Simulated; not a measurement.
# F6Na2Ni2H, LDA +U: a self-consistent calculation at fixed positions

Program: an electronic-structure code (development build), plane waves with its own PAW datasets. The cell is a crystal's, with a point defect. It was generated, and needn't be a real material.

## Input

Lengths are in Å, energies in eV and positions fractional. Keys for the starting density, mixing and convergence are left out.

```yaml
crystal:
  lattice:
    - [3.214373, -0.139183, 0.107815]
    - [1.838493, -5.224204, 0.172338]
    - [-0.263704, 0.174301, -7.579872]
  atoms:
    - { symbol: F, position: [0.926213, 0.146897, 0.770159] }
    - { symbol: F, position: [0.074382, 0.877854, 0.223595] }
    - { symbol: F, position: [0.612923, 0.751748, 0.928753] }
    - { symbol: F, position: [0.35668, 0.249151, 0.437883] }
    - { symbol: F, position: [0.422764, 0.24841, 0.062826] }
    - { symbol: F, position: [0.623791, 0.733099, 0.570442] }
    - { symbol: Na, position: [0.292844, 0.495515, 0.74747] }
    - { symbol: Na, position: [0.756475, 0.522416, 0.246064] }
    - { symbol: Ni, position: [0.000829, 0.977655, 0.996359] }
    - { symbol: Ni, position: [0.972358, 0.01238, 0.469926] }
    - { symbol: H, position: [0.469779, 0.915357, 0.695192] }
kpoints:
  mp_grid: { grid: [6, 4, 3], shift: [0.0, 0.5, 0.0] }
magnetization:
  spin_polarized: false
scf:
  occupations: { method: methfessel_paxton, width: 0.0272 }
  lower_state_search: "off"
hamiltonian:
  pseudopotentials: { kind: paw }
  xc: lda
  hubbard:
    projectors: all-electron-ortho-atomic
    sites: [{ species: Ni, l: d, u_eff: 2.36 }]
basis:
  ecutwfc: 420
```

## Result

- Free energy: -19256.1622 eV per cell, -1750.5602 eV per atom (its zero depends on the PAW datasets)
- Energy extrapolated to zero smearing: -19256.1622 eV per cell
- Valence electrons: 97
- k-points at the start of the run: 36
- Spin: not polarised

Electrons near each atom are the smooth valence density's integral over a sphere (radii in Å: F 0.96, Na 1.40, Ni 1.38, H 0.66). The spheres may overlap, only waves up to 11 Å⁻¹ are summed, and the values aren't ionic charges.

| Atom | Electrons |
|---|---|
| F 1 | 6.64 |
| F 2 | 6.72 |
| F 3 | 6.67 |
| F 4 | 6.66 |
| F 5 | 6.64 |
| F 6 | 6.64 |
| Na 7 | 8.31 |
| Na 8 | 8.25 |
| Ni 9 | 18.02 |
| Ni 10 | 17.54 |
| H 11 | 0.43 |

Eigenvalues of the Hubbard occupation matrices (for one spin):

- Ni 9 3d: 0.42 0.88 0.99 0.99 1.00
- Ni 10 3d: 0.59 0.85 0.98 0.98 0.99

Long-wave Fourier components of the smooth valence density, as the integral over the cell of the density times exp(-iG·r), in electrons:

| h k l | d, Å | Re | Im |
|---|---|---|---|
| 0 0 1 | 7.562 | 2.10 | -1.40 |
| 0 1 0 | 5.136 | 25.0 | 1.35 |
| 0 1 -1 | 4.333 | 1.99 | 6.54 |
| 0 1 1 | 4.169 | 1.45 | 0.25 |
| 0 0 2 | 3.781 | 18.4 | 4.77 |
| 1 1 0 | 3.132 | 23.6 | 1.87 |
| 0 1 -2 | 3.107 | 29.5 | -6.34 |
| 0 1 2 | 2.986 | 34.3 | 5.60 |
| 1 0 0 | 2.983 | 18.5 | 2.88 |
| 1 1 -1 | 2.975 | 4.80 | 2.12 |
| 1 0 -1 | 2.822 | -2.61 | 3.93 |
| 1 1 1 | 2.818 | 0.97 | 1.38 |
| 1 0 1 | 2.730 | 3.27 | -5.43 |
| 0 2 0 | 2.568 | 15.8 | -0.40 |

This state isn't known to be the ground state. Spin polarisation was switched off, and a magnetic state may lie much lower.
